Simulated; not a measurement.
# As4Th2, r2SCAN: a self-consistent calculation at fixed positions

Program: an electronic-structure code (development build), plane waves with its own PAW datasets. The cell is a known structure type with other elements put in, at an estimated volume, with no exact symmetry. It was generated, and needn't be a real material.

## Input

Lengths are in Å, energies in eV and positions fractional. Keys for the starting density, mixing and convergence are left out.

```yaml
crystal:
  lattice:
    - [4.14345592, -0.02662407, 0.02360253]
    - [-0.02662407, 4.00710381, -0.04035454]
    - [0.0495319, -0.08469041, 8.63139967]
  atoms:
    - { symbol: As, position: [0.004511, 0.007088, 0.993063] }
    - { symbol: As, position: [0.492859, 0.491102, 0.007734] }
    - { symbol: As, position: [0.484266, 0.007719, 0.637636] }
    - { symbol: As, position: [0.019992, 0.495693, 0.357083] }
    - { symbol: Th, position: [0.508283, 0.003385, 0.284334] }
    - { symbol: Th, position: [0.987463, 0.498964, 0.721518] }
kpoints:
  mp_grid: { grid: [4, 5, 2], shift: [0.5, 0.0, 0.0] }
magnetization:
  spin_polarized: false
scf:
  occupations: { method: cold, width: 0.109 }
  lower_state_search: "off"
hamiltonian:
  pseudopotentials: { kind: paw }
  xc: r2scan
basis:
  ecutwfc: 500
```

## Result

- Free energy: -45954.4999 eV per cell, -7659.0833 eV per atom (its zero depends on the PAW datasets)
- Energy extrapolated to zero smearing: -45954.5011 eV per cell
- Valence electrons: 84
- k-points at the start of the run: 20
- Spin: not polarised

Electrons near each atom are the smooth valence density's integral over a sphere (radii in Å: As 1.40, Th 1.40). The spheres may overlap, only waves up to 11 Å⁻¹ are summed, and the values aren't ionic charges.

| Atom | Electrons |
|---|---|
| As 1 | 14.00 |
| As 2 | 13.99 |
| As 3 | 14.32 |
| As 4 | 14.33 |
| Th 5 | 8.53 |
| Th 6 | 8.52 |

Long-wave Fourier components of the smooth valence density, as its integral over the cell times exp(-iG·r), in electrons:

| h k l | d, Å | Re | Im |
|---|---|---|---|
| 0 0 1 | 8.630 | 6.16 | -0.30 |
| 0 0 2 | 4.315 | 7.19 | 0.18 |
| 1 0 0 | 4.143 | -0.04 | -2.76 |
| 0 1 0 | 4.006 | 0.00 | -2.26 |
| 1 0 1 | 3.751 | 0.11 | -5.16 |
| 1 0 -1 | 3.719 | 0.95 | 6.59 |
| 0 1 -1 | 3.662 | -0.57 | -8.72 |
| 0 1 1 | 3.607 | -0.37 | 7.74 |
| 1 0 2 | 3.005 | -0.47 | 18.1 |
| 1 0 -2 | 2.972 | -0.98 | -19.4 |
| 0 1 -2 | 2.965 | 0.98 | 14.3 |
| 0 1 2 | 2.907 | 0.55 | -15.7 |
| 1 -1 0 | 2.899 | -6.89 | -0.04 |
| 0 0 3 | 2.877 | 40.3 | 0.51 |

This state isn't known to be the ground state.
